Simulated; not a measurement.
# C4La2B4, a composed functional: a self-consistent calculation at fixed positions

Program: an electronic-structure code (development build), plane waves with its own PAW datasets. The cell matches entry 2107218 of the Crystallography Open Database, at 1.032 times its volume per atom.

## Input

Lengths are in Å, energies in eV and positions fractional. Keys for the starting density, mixing and convergence are left out.

```yaml
crystal:
  lattice:
    - [3.861761, 0.0, 0.0]
    - [0.0, 3.861761, 0.0]
    - [0.0, 0.0, 8.00655]
  atoms:
    - { symbol: C, position: [0.173, 0.5, 0.25] }
    - { symbol: C, position: [0.5, 0.827, 0.75] }
    - { symbol: C, position: [0.827, 0.5, 0.25] }
    - { symbol: C, position: [0.5, 0.173, 0.75] }
    - { symbol: La, position: [0.0, 0.0, 0.0] }
    - { symbol: La, position: [0.0, 0.0, 0.5] }
    - { symbol: B, position: [0.5, 0.226, 0.25] }
    - { symbol: B, position: [0.226, 0.5, 0.75] }
    - { symbol: B, position: [0.5, 0.774, 0.25] }
    - { symbol: B, position: [0.774, 0.5, 0.75] }
kpoints:
  mp_grid: { grid: [3, 3, 1], shift: [0, 0, 0] }
magnetization:
  spin_polarized: false
scf:
  occupations: { method: fermi_dirac, width: 0.0855 }
hamiltonian:
  pseudopotentials: { kind: paw }
  xc:
    exchange: pbe
    correlation: pbe
    exx: { coeff: 0.389, omega: 0.191 }
basis:
  ecutwfc: 420
```

## Result

The hybrid ran on the mesh above. Its free energy and density were then corrected to a 5×5×3 mesh, by adding the change that a PBE run showed between the two meshes.

- Free energy: -14145.3722 eV per cell, -1414.5372 eV per atom (its zero depends on the PAW datasets)
- Valence electrons: 50
- k-points at the start of the run: 3
- Spin: not polarised

Electrons near each atom are the smooth valence density's integral over a sphere (radii in Å: C 1.06, La 1.40, B 1.15). The spheres may overlap, only waves up to 11 Å⁻¹ are summed, and the values aren't ionic charges.

| Atom | Electrons |
|---|---|
| C 1 | 4.51 |
| C 2 | 4.51 |
| C 3 | 4.51 |
| C 4 | 4.51 |
| La 5 | 8.21 |
| La 6 | 8.21 |
| B 7 | 3.40 |
| B 8 | 3.40 |
| B 9 | 3.40 |
| B 10 | 3.40 |

Long-wave Fourier components of the smooth valence density, as its integral over the cell times exp(-iG·r), in electrons:

| h k l | d, Å | Re | Im |
|---|---|---|---|
| 0 0 2 | 4.003 | -7.82 | 0.00 |
| 0 1 0 | 3.862 | 5.10 | 0.00 |
| 1 0 0 | 3.862 | 5.10 | 0.00 |
| 0 1 1 | 3.478 | 0.00 | 3.80 |
| 0 1 -1 | 3.478 | 0.00 | -3.80 |
| 1 0 1 | 3.478 | 0.00 | -3.80 |
| 1 0 -1 | 3.478 | 0.00 | 3.80 |
| 0 1 2 | 2.779 | 11.2 | 0.00 |
| 0 1 -2 | 2.779 | 11.2 | 0.00 |
| 1 0 2 | 2.779 | 11.2 | 0.00 |
| 1 0 -2 | 2.779 | 11.2 | 0.00 |
| 1 1 0 | 2.731 | 1.66 | 0.00 |
| 1 -1 0 | 2.731 | 1.66 | 0.00 |
| 1 1 2 | 2.256 | 7.78 | 0.00 |

This state isn't known to be the ground state.
